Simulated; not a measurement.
# GaSb, r2SCANh: a self-consistent calculation at fixed positions

Program: an electronic-structure code (development build), plane waves with its own PAW datasets. The cell matches entry 9008847 of the Crystallography Open Database, at 1.018 times its volume per atom.

## Input

Lengths are in Å, energies in eV and positions fractional. Keys for the starting density, mixing and convergence are left out.

```yaml
crystal:
  lattice:
    - [0.0, 3.077633, 3.077633]
    - [3.077633, 0.0, 3.077633]
    - [3.077633, 3.077633, 0.0]
  atoms:
    - { symbol: Ga, position: [0.0, 0.0, 0.0] }
    - { symbol: Sb, position: [0.25, 0.25, 0.25] }
kpoints:
  mp_grid: { grid: [3, 3, 3], shift: [0, 0, 0] }
magnetization:
  spin_polarized: false
scf:
  occupations: { method: fermi_dirac }
hamiltonian:
  pseudopotentials: { kind: paw }
  xc: r2scanh
basis:
  ecutwfc: 500
```

## Result

The hybrid ran on the mesh above. Its free energy and density were then corrected to a 5×5×5 mesh, by adding the change that an r2SCAN run showed between the two meshes.

- Free energy: -10289.3463 eV per cell, -5144.6731 eV per atom (its zero depends on the PAW datasets)
- Valence electrons: 28
- k-points at the start of the run: 4
- Spin: not polarised

Electrons near each atom are the smooth valence density's integral over a sphere (radii in Å: Ga 1.40, Sb 1.40). The spheres may overlap, only waves up to 11 Å⁻¹ are summed, and the values aren't ionic charges.

| Atom | Electrons |
|---|---|
| Ga 1 | 12.09 |
| Sb 2 | 13.18 |

Long-wave Fourier components of the smooth valence density, as its integral over the cell times exp(-iG·r), in electrons:

| h k l | d, Å | Re | Im |
|---|---|---|---|
| 0 1 0 | 3.554 | 9.88 | -10.1 |
| 1 0 0 | 3.554 | 9.88 | -10.1 |
| 0 0 1 | 3.554 | 9.88 | -10.1 |
| 1 1 1 | 3.554 | 9.88 | 10.1 |
| 0 1 1 | 3.078 | 0.11 | 0.00 |
| 1 0 1 | 3.078 | 0.11 | 0.00 |
| 1 1 0 | 3.078 | 0.11 | 0.00 |
| 0 1 -1 | 2.176 | 13.8 | 0.00 |
| 1 0 -1 | 2.176 | 13.8 | 0.00 |
| 1 1 2 | 2.176 | 13.8 | 0.00 |
| 1 2 1 | 2.176 | 13.8 | 0.00 |
| 1 -1 0 | 2.176 | 13.8 | 0.00 |
| 2 1 1 | 2.176 | 13.8 | 0.00 |
| 0 2 1 | 1.856 | 6.48 | 5.26 |

This state isn't known to be the ground state.
